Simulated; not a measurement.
# F6TiRb2K, PBE: a self-consistent calculation at fixed positions

Program: an electronic-structure code (development build), plane waves with its own PAW datasets. The cell is strained, with displaced atoms. It was generated, and needn't be a real material.

## Input

Lengths are in Å, energies in eV and positions fractional. Keys for the starting density, mixing and convergence are left out.

```yaml
crystal:
  lattice:
    - [-0.008737, 4.471009, 4.468614]
    - [4.462652, -8.8e-05, 4.459966]
    - [4.470499, 4.470208, -0.007935]
  atoms:
    - { symbol: F, position: [0.811511, 0.23283, 0.190217] }
    - { symbol: F, position: [0.220353, 0.782242, 0.207035] }
    - { symbol: F, position: [0.202494, 0.815551, 0.781313] }
    - { symbol: F, position: [0.810372, 0.226143, 0.752515] }
    - { symbol: F, position: [0.208764, 0.217059, 0.803254] }
    - { symbol: F, position: [0.783545, 0.748561, 0.242406] }
    - { symbol: Ti, position: [0.991432, 0.986609, 0.044054] }
    - { symbol: Rb, position: [0.219252, 0.289913, 0.242954] }
    - { symbol: Rb, position: [0.765256, 0.70794, 0.750979] }
    - { symbol: K, position: [0.480794, 0.52418, 0.516831] }
kpoints:
  mp_grid: { grid: [4, 4, 4], shift: [0.0, 0.0, 0.0] }
magnetization:
  spin_polarized: false
scf:
  occupations: { method: fermi_dirac }
  lower_state_search: "off"
hamiltonian:
  pseudopotentials: { kind: paw }
  xc: pbe
basis:
  ecutwfc: 420
```

## Result

- Free energy: -15434.8109 eV per cell, -1543.4811 eV per atom (its zero depends on the PAW datasets)
- Energy extrapolated to zero smearing: -15434.6846 eV per cell
- Valence electrons: 81
- k-points at the start of the run: 36
- Spin: not polarised

Electrons near each atom are the smooth valence density's integral over a sphere (radii in Å: F 0.96, Ti 1.40, Rb 1.40, K 1.40). The spheres may overlap, only waves up to 11 Å⁻¹ are summed, and the values aren't ionic charges.

| Atom | Electrons |
|---|---|
| F 1 | 6.77 |
| F 2 | 6.79 |
| F 3 | 6.73 |
| F 4 | 6.70 |
| F 5 | 6.72 |
| F 6 | 6.73 |
| Ti 7 | 12.31 |
| Rb 8 | 7.45 |
| Rb 9 | 7.45 |
| K 10 | 7.93 |

Long-wave Fourier components of the smooth valence density, as the integral over the cell of the density times exp(-iG·r), in electrons:

| h k l | d, Å | Re | Im |
|---|---|---|---|
| 1 0 0 | 5.168 | 15.6 | -0.71 |
| 0 0 1 | 5.167 | 10.6 | -1.47 |
| 0 1 0 | 5.155 | 6.18 | 1.34 |
| 1 1 1 | 5.155 | 11.4 | -0.45 |
| 0 1 1 | 4.471 | 18.2 | -2.19 |
| 1 0 1 | 4.471 | 17.5 | -4.01 |
| 1 1 0 | 4.468 | 16.7 | -5.29 |
| 1 0 -1 | 3.166 | 12.8 | 0.87 |
| 1 -1 0 | 3.162 | 12.6 | 0.31 |
| 1 1 2 | 3.161 | 11.7 | -6.44 |
| 2 1 1 | 3.161 | 12.4 | -0.53 |
| 0 1 -1 | 3.160 | 10.7 | -1.50 |
| 1 2 1 | 3.155 | 11.4 | 0.04 |
| 1 -1 -1 | 2.699 | -2.00 | -0.66 |

This state isn't known to be the ground state.
